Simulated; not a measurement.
# Ag4Sb4Ba4Co, a composed functional: a self-consistent calculation at fixed positions

Program: an electronic-structure code (development build), plane waves with its own PAW datasets. The cell is a crystal's, with a point defect. It was generated, and needn't be a real material.

## Input

Lengths are in Å, energies in eV and positions fractional. Keys for the starting density, mixing and convergence are left out.

```yaml
crystal:
  lattice:
    - [7.321503, 4.231685, 0.00104]
    - [-2.439464, 4.229889, -7.4e-05]
    - [2.442077, 4.231235, 9.264925]
  atoms:
    - { symbol: Ag, position: [0.999666, 0.996088, 0.995367] }
    - { symbol: Ag, position: [0.518041, 0.490386, 0.984336] }
    - { symbol: Ag, position: [0.24671, 0.249725, 0.508168] }
    - { symbol: Ag, position: [0.752086, 0.751512, 0.497878] }
    - { symbol: Sb, position: [0.296474, 0.624755, 0.767772] }
    - { symbol: Sb, position: [0.79375, 0.122767, 0.744645] }
    - { symbol: Sb, position: [0.213505, 0.869846, 0.250815] }
    - { symbol: Sb, position: [0.720527, 0.368825, 0.248227] }
    - { symbol: Ba, position: [0.047314, 0.380567, 0.246981] }
    - { symbol: Ba, position: [0.551906, 0.869926, 0.243089] }
    - { symbol: Ba, position: [0.461139, 0.12533, 0.753643] }
    - { symbol: Ba, position: [0.959471, 0.5971, 0.750108] }
    - { symbol: Co, position: [0.301888, 0.789219, 0.046137] }
kpoints:
  mp_grid: { grid: [3, 4, 2], shift: [0.0, 0.5, 0.0] }
magnetization:
  spin_polarized: false
scf:
  occupations: { method: fermi_dirac }
  lower_state_search: "off"
hamiltonian:
  pseudopotentials: { kind: paw }
  xc: { exchange: { pbe: 0.13, rpbe: 0.87 }, correlation: pbe }
basis:
  ecutwfc: 420
```

## Result

- Free energy: -85311.5952 eV per cell, -6562.4304 eV per atom (its zero depends on the PAW datasets)
- Energy extrapolated to zero smearing: -85311.4591 eV per cell
- Valence electrons: 193
- k-points at the start of the run: 12
- Spin: not polarised

Electrons near each atom are the smooth valence density's integral over a sphere (radii in Å: Ag 1.40, Sb 1.40, Ba 1.40, Co 1.39). The spheres may overlap, only waves up to 11 Å⁻¹ are summed, and the values aren't ionic charges.

| Atom | Electrons |
|---|---|
| Ag 1 | 17.88 |
| Ag 2 | 18.03 |
| Ag 3 | 17.88 |
| Ag 4 | 17.86 |
| Sb 5 | 13.28 |
| Sb 6 | 13.30 |
| Sb 7 | 13.63 |
| Sb 8 | 13.31 |
| Ba 9 | 7.67 |
| Ba 10 | 7.60 |
| Ba 11 | 7.68 |
| Ba 12 | 7.60 |
| Co 13 | 17.07 |

Long-wave Fourier components of the smooth valence density, as its integral over the cell times exp(-iG·r), in electrons:

| h k l | d, Å | Re | Im |
|---|---|---|---|
| 0 0 1 | 9.264 | 17.6 | -1.77 |
| 1 0 1 | 7.694 | -9.63 | -15.0 |
| 1 0 0 | 7.692 | -4.06 | -12.8 |
| 1 0 2 | 4.988 | -9.99 | -11.3 |
| 1 0 -1 | 4.987 | -2.73 | -12.9 |
| 0 1 0 | 4.722 | 3.00 | 13.4 |
| 0 1 1 | 4.722 | 8.56 | 12.1 |
| 0 0 2 | 4.632 | 3.95 | -4.20 |
| 1 1 1 | 4.230 | 38.7 | -9.57 |
| 2 0 1 | 4.228 | 19.4 | 12.7 |
| 1 -1 0 | 4.227 | 11.5 | 0.71 |
| 1 1 2 | 3.848 | -14.7 | -5.82 |
| 1 1 0 | 3.848 | 30.8 | -8.82 |
| 2 0 2 | 3.847 | 14.3 | 11.4 |

This state isn't known to be the ground state.
